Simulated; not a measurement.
# LuRbS2, PBE: a self-consistent calculation at fixed positions

Program: an electronic-structure code (development build), plane waves with its own PAW datasets. The cell is a known structure type with other elements put in, at an estimated volume. It was generated, and needn't be a real material.

## Input

Lengths are in Å, energies in eV and positions fractional. Keys for the starting density, mixing and convergence are left out.

```yaml
crystal:
  lattice:
    - [4.025491, 0.0, 0.0]
    - [-2.012745, 3.486183, 0.0]
    - [-2.012745, 1.162061, 7.431541]
  atoms:
    - { symbol: Lu, position: [0.5, 0.5, 0.5] }
    - { symbol: Rb, position: [0.0, 0.0, 0.0] }
    - { symbol: S, position: [0.23369, 0.76631, 0.70107] }
    - { symbol: S, position: [0.76631, 0.23369, 0.29893] }
kpoints:
  mp_grid: { grid: [5, 5, 3], shift: [0.0, 0.0, 0.0] }
magnetization:
  spin_polarized: false
scf:
  occupations: { method: fermi_dirac }
  lower_state_search: "off"
hamiltonian:
  pseudopotentials: { kind: paw }
  xc: pbe
basis:
  ecutwfc: 420
```

## Result

- Free energy: -19811.1038 eV per cell, -4952.7760 eV per atom (its zero depends on the PAW datasets)
- Energy extrapolated to zero smearing: -19811.1038 eV per cell
- Valence electrons: 46
- k-points at the start of the run: 24
- Spin: not polarised

Electrons near each atom are the smooth valence density's integral over a sphere (radii in Å: Lu 1.40, Rb 1.40, S 1.32). The spheres may overlap, only waves up to 11 Å⁻¹ are summed, and the values aren't ionic charges.

| Atom | Electrons |
|---|---|
| Lu 1 | 22.75 |
| Rb 2 | 7.50 |
| S 3 | 5.39 |
| S 4 | 5.39 |

Long-wave Fourier components of the smooth valence density, as its integral over the cell times exp(-iG·r), in electrons:

| h k l | d, Å | Re | Im |
|---|---|---|---|
| 0 0 1 | 7.431 | -18.6 | 0.00 |
| 0 0 2 | 3.716 | 18.3 | 0.00 |
| 1 0 0 | 3.444 | -12.8 | 0.00 |
| 1 -1 -1 | 3.444 | -12.8 | 0.00 |
| 0 1 0 | 3.444 | -12.8 | 0.00 |
| 0 1 1 | 3.327 | 16.6 | 0.00 |
| 1 0 -1 | 3.327 | 16.6 | 0.00 |
| 1 -1 0 | 3.327 | 16.6 | 0.00 |
| 1 0 1 | 2.956 | 25.9 | 0.00 |
| 0 1 -1 | 2.956 | 25.9 | 0.00 |
| 1 -1 -2 | 2.956 | 25.9 | 0.00 |
| 1 0 -2 | 2.746 | -10.4 | 0.00 |
| 1 -1 1 | 2.746 | -10.4 | 0.00 |
| 0 1 2 | 2.746 | -10.4 | 0.00 |

This state isn't known to be the ground state.
